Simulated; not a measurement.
# Pd2Pb2, PBEsol with spin-orbit coupling: a self-consistent calculation at fixed positions

Program: an electronic-structure code (development build), plane waves with its own PAW datasets. The cell is a known structure type with other elements put in, at an estimated volume. It was generated, and needn't be a real material.

## Input

Lengths are in Å, energies in eV and positions fractional. Keys for the starting density, mixing and convergence are left out.

```yaml
crystal:
  lattice:
    - [2.1275083, 3.68494843, 0.0]
    - [-2.1275083, 3.68494843, 0.0]
    - [0.0, 0.0, 5.1420056]
  atoms:
    - { symbol: Pd, position: [0.0, 0.0, 0.0], spin: 1, spin_axis: [0.0, 0.0, 1.0] }
    - { symbol: Pd, position: [0.0, 0.0, 0.5], spin: 1, spin_axis: [0.0, 0.0, 1.0] }
    - { symbol: Pb, position: [0.33333, 0.33334, 0.25] }
    - { symbol: Pb, position: [0.66666, 0.66667, 0.75] }
kpoints:
  mp_grid: { grid: [5, 5, 4], shift: [0.0, 0.0, 0.5] }
magnetization:
  noncollinear: true
  spin_orbit: true
scf:
  occupations: { method: fermi_dirac, width: 0.1218 }
hamiltonian:
  pseudopotentials: { kind: paw_fr }
  xc: pbesol
basis:
  ecutwfc: 420
```

## Result

- Free energy: -37403.5146 eV per cell, -9350.8786 eV per atom (its zero depends on the PAW datasets)
- Energy extrapolated to zero smearing: -37403.4821 eV per cell
- Valence electrons: 64
- k-points at the start of the run: 10
- Spin: spinor wavefunctions, with every site's spin moment under 0.01 μB

Electrons near each atom are the smooth valence density's integral over a sphere (radii in Å: Pd 1.40, Pb 1.40). The spheres may overlap, only waves up to 11 Å⁻¹ are summed, and the values aren't ionic charges.

| Atom | Electrons |
|---|---|
| Pd 1 | 17.53 |
| Pd 2 | 17.53 |
| Pb 3 | 12.19 |
| Pb 4 | 12.19 |

Long-wave Fourier components of the smooth valence density, as the integral over the cell of the density times exp(-iG·r), in electrons:

| h k l | d, Å | Re | Im |
|---|---|---|---|
| 1 0 0 | 3.685 | 17.7 | 0.00 |
| 1 1 0 | 3.685 | 17.7 | 0.00 |
| 0 1 0 | 3.685 | 17.7 | 0.00 |
| 0 1 1 | 2.995 | -12.9 | 0.00 |
| 0 1 -1 | 2.995 | 12.9 | 0.00 |
| 1 0 1 | 2.995 | -12.9 | 0.00 |
| 1 0 -1 | 2.995 | 12.9 | 0.00 |
| 1 1 1 | 2.995 | 12.9 | 0.00 |
| 1 1 -1 | 2.995 | -12.9 | 0.00 |
| 0 0 2 | 2.571 | 7.65 | 0.00 |
| 1 2 0 | 2.127 | 25.5 | 0.00 |
| 1 -1 0 | 2.127 | 25.5 | 0.00 |
| 2 1 0 | 2.127 | 25.5 | 0.00 |
| 0 1 2 | 2.108 | 20.6 | 0.00 |

This state isn't known to be the ground state.
